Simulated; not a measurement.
# Pr2O2Br2, PBE: a self-consistent calculation at fixed positions

Program: an electronic-structure code (development build), plane waves with its own PAW datasets. The cell is a known structure type with other elements put in, at an estimated volume. It was generated, and needn't be a real material.

## Input

Lengths are in Å, energies in eV and positions fractional. Keys for the starting density, mixing and convergence are left out.

```yaml
crystal:
  lattice:
    - [4.136577, 0.0, 0.0]
    - [0.0, 4.136577, 0.0]
    - [0.0, 0.0, 7.78668]
  atoms:
    - { symbol: Pr, position: [0.0, 0.5, 0.16] }
    - { symbol: Pr, position: [0.5, 0.0, 0.84] }
    - { symbol: O, position: [0.0, 0.0, 0.0] }
    - { symbol: O, position: [0.5, 0.5, 0.0] }
    - { symbol: Br, position: [0.0, 0.5, 0.64] }
    - { symbol: Br, position: [0.5, 0.0, 0.36] }
kpoints:
  mp_grid: { grid: [4, 4, 3], shift: [0.5, 0.5, 0.0] }
magnetization:
  spin_polarized: true
  magnetic_field: 21.24
scf:
  occupations: { method: fermi_dirac, width: 0.0108 }
hamiltonian:
  pseudopotentials: { kind: paw }
  xc: pbe
basis:
  ecutwfc: 420
```

## Result

- Free energy: -20582.3259 eV per cell, -3430.3876 eV per atom (its zero depends on the PAW datasets)
- Energy extrapolated to zero smearing: -20582.3259 eV per cell
- Valence electrons: 52
- k-points at the start of the run: 6
- Spin: collinear
- Total spin moment of the cell: about 4.0 μB

Electrons near each atom are the smooth valence density's integral over a sphere (radii in Å: Pr 1.40, O 0.95, Br 1.40). The spheres may overlap, only waves up to 11 Å⁻¹ are summed, and the values aren't ionic charges. The spin moments are the program's own, from other spheres that don't overlap.

| Atom | Electrons | Spin moment, μB |
|---|---|---|
| Pr 1 | 10.36 | 1.92 |
| Pr 2 | 10.36 | 1.92 |
| O 3 | 5.65 | -0.05 |
| O 4 | 5.65 | -0.05 |
| Br 5 | 6.09 | -0.01 |
| Br 6 | 6.09 | -0.01 |

Long-wave Fourier components of the smooth valence density, as its integral over the cell times exp(-iG·r), in electrons:

| h k l | d, Å | Re | Im |
|---|---|---|---|
| 0 0 1 | 7.787 | 15.7 | 0.00 |
| 0 0 2 | 3.893 | 2.43 | 0.00 |
| 0 1 1 | 3.653 | 0.00 | 5.92 |
| 0 1 -1 | 3.653 | 0.00 | -5.92 |
| 1 0 1 | 3.653 | 0.00 | -5.92 |
| 1 0 -1 | 3.653 | 0.00 | 5.92 |
| 1 1 0 | 2.925 | -7.39 | 0.00 |
| 1 -1 0 | 2.925 | -7.39 | 0.00 |
| 0 1 2 | 2.835 | 0.00 | 14.5 |
| 0 1 -2 | 2.835 | 0.00 | -14.5 |
| 1 0 2 | 2.835 | 0.00 | -14.5 |
| 1 0 -2 | 2.835 | 0.00 | 14.5 |
| 1 1 1 | 2.738 | 6.25 | 0.00 |
| 1 1 -1 | 2.738 | 6.25 | 0.00 |

This state isn't known to be the ground state. An open f shell has many self-consistent states, and a run often ends in a higher one.
